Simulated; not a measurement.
# Bi2Fe2O6, a composed functional: a self-consistent calculation at fixed positions

Program: an electronic-structure code (development build), plane waves with its own PAW datasets. The cell matches entry 2102910 of the Crystallography Open Database, at 0.996 times its volume per atom.

## Input

Lengths are in Å, energies in eV and positions fractional. Keys for the starting density, mixing and convergence are left out.

```yaml
crystal:
  lattice:
    - [2.79051657, 1.61110801, 4.62865977]
    - [-2.79051657, 1.61110801, 4.62865977]
    - [0.0, -3.22221601, 4.62865977]
  atoms:
    - { symbol: Bi, position: [0.0, 0.0, 0.0] }
    - { symbol: Bi, position: [0.5, 0.5, 0.5] }
    - { symbol: Fe, position: [0.22067, 0.22067, 0.22067] }
    - { symbol: Fe, position: [0.72067, 0.72067, 0.72067] }
    - { symbol: O, position: [0.40026, 0.52246, 0.93496] }
    - { symbol: O, position: [0.93496, 0.40026, 0.52246] }
    - { symbol: O, position: [0.52246, 0.93496, 0.40026] }
    - { symbol: O, position: [0.43496, 0.02246, 0.90026] }
    - { symbol: O, position: [0.02246, 0.90026, 0.43496] }
    - { symbol: O, position: [0.90026, 0.43496, 0.02246] }
kpoints:
  mp_grid: { grid: [4, 4, 4], shift: [0.0, 0.0, 0.0] }
magnetization:
  spin_polarized: false
scf:
  occupations: { method: fermi_dirac }
  lower_state_search: "off"
hamiltonian:
  pseudopotentials: { kind: paw }
  xc: { exchange: { pbe: 0.65, b88: 0.35 }, correlation: pbesol }
basis:
  ecutwfc: 420
```

## Result

- Free energy: -37243.3186 eV per cell, -3724.3319 eV per atom (its zero depends on the PAW datasets)
- Energy extrapolated to zero smearing: -37243.1498 eV per cell
- Valence electrons: 98
- k-points at the start of the run: 13
- Spin: not polarised

Electrons near each atom are the smooth valence density's integral over a sphere (radii in Å: Bi 1.40, Fe 1.40, O 0.95). The spheres may overlap, only waves up to 11 Å⁻¹ are summed, and the values aren't ionic charges.

| Atom | Electrons |
|---|---|
| Bi 1 | 12.64 |
| Bi 2 | 12.64 |
| Fe 3 | 16.10 |
| Fe 4 | 16.10 |
| O 5 | 5.63 |
| O 6 | 5.63 |
| O 7 | 5.63 |
| O 8 | 5.63 |
| O 9 | 5.63 |
| O 10 | 5.63 |

Long-wave Fourier components of the smooth valence density, as its integral over the cell times exp(-iG·r), in electrons:

| h k l | d, Å | Re | Im |
|---|---|---|---|
| 0 1 1 | 3.967 | -10.2 | -15.9 |
| 1 0 1 | 3.967 | -10.2 | -15.9 |
| 1 1 0 | 3.967 | -10.2 | -15.9 |
| 1 1 2 | 2.820 | 26.4 | 8.62 |
| 1 2 1 | 2.820 | 26.4 | 8.62 |
| 2 1 1 | 2.820 | 26.4 | 8.62 |
| 1 -1 0 | 2.791 | 26.8 | 0.00 |
| 0 1 -1 | 2.791 | 26.8 | 0.00 |
| 1 0 -1 | 2.791 | 26.8 | 0.00 |
| 0 2 1 | 2.390 | 8.37 | -6.66 |
| 2 0 1 | 2.390 | -8.37 | 6.66 |
| 0 1 2 | 2.390 | -8.37 | 6.66 |
| 1 0 2 | 2.390 | 8.37 | -6.66 |
| 1 2 0 | 2.390 | -8.37 | 6.66 |

This state isn't known to be the ground state.
